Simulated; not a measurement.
# O6Sr2CuTe, r2SCAN +U: a self-consistent calculation at fixed positions

Program: an electronic-structure code (development build), plane waves with its own PAW datasets. The cell is strained, with displaced atoms. It was generated, and needn't be a real material.

## Input

Lengths are in Å, energies in eV and positions fractional. Keys for the starting density, mixing and convergence are left out.

```yaml
crystal:
  lattice:
    - [-0.076942, 5.493589, 0.00354]
    - [5.61902, -0.076942, -0.029377]
    - [2.793938, 2.705564, -4.274895]
  atoms:
    - { symbol: O, position: [0.203176, 0.302715, 0.008855] }
    - { symbol: O, position: [0.267483, 0.770095, 0.022316] }
    - { symbol: O, position: [0.797707, 0.699262, 0.991139] }
    - { symbol: O, position: [0.751277, 0.230466, 0.958303] }
    - { symbol: O, position: [0.293803, 0.279145, 0.4005] }
    - { symbol: O, position: [0.74357, 0.709457, 0.582442] }
    - { symbol: Sr, position: [0.743856, 0.262435, 0.505609] }
    - { symbol: Sr, position: [0.231328, 0.7399, 0.491472] }
    - { symbol: Cu, position: [0.992233, 0.998669, 0.009094] }
    - { symbol: Te, position: [0.509267, 0.511449, 0.992912] }
kpoints:
  mp_grid: { grid: [4, 4, 4], shift: [0.0, 0.0, 0.5] }
magnetization:
  spin_polarized: false
scf:
  occupations: { method: fermi_dirac, width: 0.067 }
  lower_state_search: "off"
hamiltonian:
  pseudopotentials: { kind: paw }
  xc: r2scan
  hubbard:
    projectors: all-electron-ortho-atomic
    sites: [{ species: Cu, l: d, u_eff: 2.71 }]
basis:
  ecutwfc: 500
```

## Result

- Free energy: -24149.9103 eV per cell, -2414.9910 eV per atom (its zero depends on the PAW datasets)
- Energy extrapolated to zero smearing: -24149.8838 eV per cell
- Valence electrons: 91
- k-points at the start of the run: 32
- Spin: not polarised

Electrons near each atom are the smooth valence density's integral over a sphere (radii in Å: O 0.95, Sr 1.40, Cu 1.40, Te 1.40). The spheres may overlap, only waves up to 11 Å⁻¹ are summed, and the values aren't ionic charges.

| Atom | Electrons |
|---|---|
| O 1 | 5.74 |
| O 2 | 5.73 |
| O 3 | 5.81 |
| O 4 | 5.71 |
| O 5 | 5.90 |
| O 6 | 5.89 |
| Sr 7 | 8.00 |
| Sr 8 | 8.02 |
| Cu 9 | 18.76 |
| Te 10 | 15.87 |

Eigenvalues of the Hubbard occupation matrices (for one spin):

- Cu 9 3d: 0.74 0.98 1.00 1.00 1.00

Long-wave Fourier components of the smooth valence density, as the integral over the cell of the density times exp(-iG·r), in electrons:

| h k l | d, Å | Re | Im |
|---|---|---|---|
| 0 1 1 | 4.713 | 1.83 | -0.60 |
| 0 1 0 | 4.668 | -0.84 | 0.90 |
| 1 0 0 | 4.619 | 6.13 | 1.75 |
| 1 0 1 | 4.614 | -1.00 | 0.22 |
| 0 0 1 | 4.262 | 27.1 | -0.38 |
| 1 -1 0 | 3.982 | 23.2 | -1.21 |
| 1 1 1 | 3.874 | 24.4 | -2.07 |
| 1 -1 -1 | 2.922 | 22.8 | 4.48 |
| 1 -1 1 | 2.898 | 23.4 | 1.83 |
| 1 1 2 | 2.876 | 23.7 | -0.03 |
| 1 1 0 | 2.857 | 23.0 | 0.52 |
| 0 2 1 | 2.809 | 25.3 | -0.78 |
| 2 0 1 | 2.746 | 23.2 | 0.33 |
| 0 1 2 | 2.546 | 11.3 | -0.09 |

This state isn't known to be the ground state.
